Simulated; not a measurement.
# Tl2Bi2S4, LDA: a self-consistent calculation at fixed positions

Program: an electronic-structure code (development build), plane waves with its own PAW datasets. The cell is strained, with displaced atoms. It was generated, and needn't be a real material.

## Input

Lengths are in Å, energies in eV and positions fractional. Keys for the starting density, mixing and convergence are left out.

```yaml
crystal:
  lattice:
    - [5.814736, 3.344043, -0.182865]
    - [-1.986191, 3.427088, 0.0334]
    - [1.746154, 1.072289, 7.161169]
  atoms:
    - { symbol: Tl, position: [0.948899, 0.478293, 0.538756] }
    - { symbol: Tl, position: [0.503398, 0.025218, 0.518051] }
    - { symbol: Bi, position: [0.019601, 0.087683, 0.975216] }
    - { symbol: Bi, position: [0.456632, 0.510227, 0.045263] }
    - { symbol: S, position: [0.273759, 0.495883, 0.743216] }
    - { symbol: S, position: [0.748327, 0.000365, 0.797787] }
    - { symbol: S, position: [0.309844, 0.058483, 0.226249] }
    - { symbol: S, position: [0.755614, 0.493793, 0.221903] }
kpoints:
  mp_grid: { grid: [3, 5, 3], shift: [0.0, 0.0, 0.0] }
magnetization:
  spin_polarized: false
scf:
  occupations: { method: gaussian, width: 0.0977 }
  lower_state_search: "off"
hamiltonian:
  pseudopotentials: { kind: paw }
  xc: lda
basis:
  ecutwfc: 420
```

## Result

- Free energy: -49944.5377 eV per cell, -6243.0672 eV per atom (its zero depends on the PAW datasets)
- Energy extrapolated to zero smearing: -49944.5377 eV per cell
- Valence electrons: 80
- k-points at the start of the run: 23
- Spin: not polarised

Electrons near each atom are the smooth valence density's integral over a sphere (radii in Å: Tl 1.40, Bi 1.40, S 1.32). The spheres may overlap, only waves up to 11 Å⁻¹ are summed, and the values aren't ionic charges.

| Atom | Electrons |
|---|---|
| Tl 1 | 11.25 |
| Tl 2 | 11.28 |
| Bi 3 | 12.77 |
| Bi 4 | 12.94 |
| S 5 | 5.29 |
| S 6 | 5.31 |
| S 7 | 5.48 |
| S 8 | 5.22 |

Long-wave Fourier components of the smooth valence density, as its integral over the cell times exp(-iG·r), in electrons:

| h k l | d, Å | Re | Im |
|---|---|---|---|
| 0 0 1 | 7.214 | 6.05 | 2.30 |
| 1 0 0 | 6.499 | -2.67 | -0.73 |
| 1 0 1 | 5.566 | 0.18 | 0.88 |
| 1 0 -1 | 4.323 | 1.93 | -11.7 |
| 0 1 0 | 3.961 | -1.69 | -8.75 |
| 0 0 2 | 3.607 | 19.2 | -8.34 |
| 1 0 2 | 3.551 | 0.00 | 5.73 |
| 0 1 1 | 3.496 | -0.12 | 0.71 |
| 0 1 -1 | 3.448 | -0.28 | -4.64 |
| 1 -1 0 | 3.393 | 1.26 | 4.01 |
| 1 1 0 | 3.371 | -0.93 | -4.86 |
| 2 0 1 | 3.285 | 2.13 | -0.67 |
| 2 0 0 | 3.250 | 18.0 | 9.53 |
| 1 1 1 | 3.237 | 19.1 | -3.19 |

This state isn't known to be the ground state.
